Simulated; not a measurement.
# Zn6Mo2H8, r2SCAN: a self-consistent calculation at fixed positions

Program: an electronic-structure code (development build), plane waves with its own PAW datasets. The cell is a known structure type with other elements put in, then strained and with its atoms displaced. It was generated, and needn't be a real material.

## Input

Lengths are in Å, energies in eV and positions fractional. Keys for the starting density, mixing and convergence are left out.

```yaml
crystal:
  lattice:
    - [6.151123, -0.057432, -0.004131]
    - [-0.04975, 5.306797, 0.033984]
    - [-0.003351, 0.031819, 5.044261]
  atoms:
    - { symbol: Zn, position: [0.258167, 0.838101, 0.661091] }
    - { symbol: Zn, position: [0.24741, 0.15392, 0.165893] }
    - { symbol: Zn, position: [0.749743, 0.84899, 0.648596] }
    - { symbol: Zn, position: [0.744842, 0.153923, 0.163072] }
    - { symbol: Zn, position: [0.000718, 0.320705, 0.673474] }
    - { symbol: Zn, position: [0.501796, 0.680892, 0.178554] }
    - { symbol: Mo, position: [0.994179, 0.665449, 0.159976] }
    - { symbol: Mo, position: [0.498645, 0.333038, 0.667343] }
    - { symbol: H, position: [0.749929, 0.839172, 0.020058] }
    - { symbol: H, position: [0.750653, 0.158868, 0.520843] }
    - { symbol: H, position: [0.252474, 0.848091, 0.025441] }
    - { symbol: H, position: [0.262299, 0.148858, 0.534428] }
    - { symbol: H, position: [0.997584, 0.293472, 0.095885] }
    - { symbol: H, position: [0.498911, 0.70169, 0.604359] }
    - { symbol: H, position: [0.000272, 0.696184, 0.582887] }
    - { symbol: H, position: [0.498703, 0.338545, 0.101216] }
kpoints:
  mp_grid: { grid: [3, 4, 4], shift: [0.5, 0.5, 0.0] }
magnetization:
  spin_polarized: false
scf:
  occupations: { method: fermi_dirac, width: 0.1345 }
  lower_state_search: "off"
hamiltonian:
  pseudopotentials: { kind: paw }
  xc: r2scan
basis:
  ecutwfc: 500
```

## Result

- Free energy: -30009.0480 eV per cell, -1875.5655 eV per atom (its zero depends on the PAW datasets)
- Energy extrapolated to zero smearing: -30008.8646 eV per cell
- Valence electrons: 108
- k-points at the start of the run: 24
- Spin: not polarised

Electrons near each atom are the smooth valence density's integral over a sphere (radii in Å: Zn 1.40, Mo 1.40, H 0.66). The spheres may overlap, only waves up to 11 Å⁻¹ are summed, and the values aren't ionic charges.

| Atom | Electrons |
|---|---|
| Zn 1 | 11.48 |
| Zn 2 | 11.40 |
| Zn 3 | 11.45 |
| Zn 4 | 11.42 |
| Zn 5 | 11.16 |
| Zn 6 | 11.22 |
| Mo 7 | 12.50 |
| Mo 8 | 12.52 |
| H 9 | 0.70 |
| H 10 | 0.71 |
| H 11 | 0.70 |
| H 12 | 0.71 |
| H 13 | 0.70 |
| H 14 | 0.72 |
| H 15 | 0.66 |
| H 16 | 0.66 |

Long-wave Fourier components of the smooth valence density, as its integral over the cell times exp(-iG·r), in electrons:

| h k l | d, Å | Re | Im |
|---|---|---|---|
| 1 0 0 | 6.150 | -0.83 | 0.41 |
| 0 1 0 | 5.306 | 3.86 | 0.25 |
| 0 0 1 | 5.044 | -0.91 | -0.56 |
| 1 -1 0 | 4.055 | -0.22 | 0.96 |
| 1 1 0 | 3.981 | -0.56 | -0.40 |
| 1 0 -1 | 3.902 | 0.77 | -0.21 |
| 1 0 1 | 3.898 | 2.55 | -0.13 |
| 0 1 1 | 3.679 | 1.13 | -1.11 |
| 0 1 -1 | 3.633 | -2.20 | -0.11 |
| 1 -1 -1 | 3.177 | -0.26 | -0.48 |
| 1 -1 1 | 3.144 | -1.32 | -1.98 |
| 1 1 1 | 3.138 | -0.68 | 0.75 |
| 1 1 -1 | 3.112 | 0.00 | -0.88 |
| 2 0 0 | 3.075 | -1.31 | 0.65 |

This state isn't known to be the ground state.
